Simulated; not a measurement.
# Lu2Si2Au2, r2SCAN: a self-consistent calculation at fixed positions

Program: an electronic-structure code (development build), plane waves with its own PAW datasets. The cell is strained, with displaced atoms. It was generated, and needn't be a real material.

## Input

Lengths are in Å, energies in eV and positions fractional. Keys for the starting density, mixing and convergence are left out.

```yaml
crystal:
  lattice:
    - [2.080843, 3.595562, -0.025618]
    - [-2.087965, 3.599674, -0.038338]
    - [0.021317, -0.061882, 7.023936]
  atoms:
    - { symbol: Lu, position: [0.972244, 0.998104, 0.002314] }
    - { symbol: Lu, position: [0.951781, 0.039718, 0.411602] }
    - { symbol: Si, position: [0.365058, 0.318134, 0.294979] }
    - { symbol: Si, position: [0.331014, 0.447658, 0.707374] }
    - { symbol: Au, position: [0.630615, 0.738143, 0.259621] }
    - { symbol: Au, position: [0.610414, 0.657107, 0.817632] }
kpoints:
  mp_grid: { grid: [5, 5, 3], shift: [0.5, 0.0, 0.0] }
magnetization:
  spin_polarized: false
scf:
  occupations: { method: fermi_dirac }
  lower_state_search: "off"
hamiltonian:
  pseudopotentials: { kind: paw }
  xc: r2scan
basis:
  ecutwfc: 500
```

## Result

- Free energy: -57089.5335 eV per cell, -9514.9223 eV per atom (its zero depends on the PAW datasets)
- Energy extrapolated to zero smearing: -57089.4989 eV per cell
- Valence electrons: 96
- k-points at the start of the run: 38
- Spin: not polarised

Electrons near each atom are the smooth valence density's integral over a sphere (radii in Å: Lu 1.40, Si 1.40, Au 1.40). The spheres may overlap, only waves up to 11 Å⁻¹ are summed, and the values aren't ionic charges.

| Atom | Electrons |
|---|---|
| Lu 1 | 23.13 |
| Lu 2 | 23.57 |
| Si 3 | 4.47 |
| Si 4 | 4.52 |
| Au 5 | 18.62 |
| Au 6 | 18.51 |

Long-wave Fourier components of the smooth valence density, as the integral over the cell of the density times exp(-iG·r), in electrons:

| h k l | d, Å | Re | Im |
|---|---|---|---|
| 0 0 1 | 7.023 | 7.75 | -13.9 |
| 0 1 0 | 3.610 | 26.6 | 18.2 |
| 1 0 0 | 3.604 | 15.2 | 24.7 |
| 1 1 0 | 3.597 | 26.6 | -15.5 |
| 0 0 2 | 3.511 | 2.42 | 28.0 |
| 0 1 -1 | 3.229 | 1.05 | 23.5 |
| 1 1 -1 | 3.225 | -0.22 | -1.04 |
| 1 0 -1 | 3.211 | -4.79 | 11.2 |
| 1 0 1 | 3.202 | 5.01 | -7.44 |
| 0 1 1 | 3.192 | 0.62 | -7.49 |
| 1 1 1 | 3.179 | 5.14 | -4.48 |
| 1 1 -2 | 2.535 | 21.8 | 4.22 |
| 0 1 -2 | 2.535 | 30.5 | -24.9 |
| 1 0 -2 | 2.520 | 43.2 | -11.8 |

This state isn't known to be the ground state.
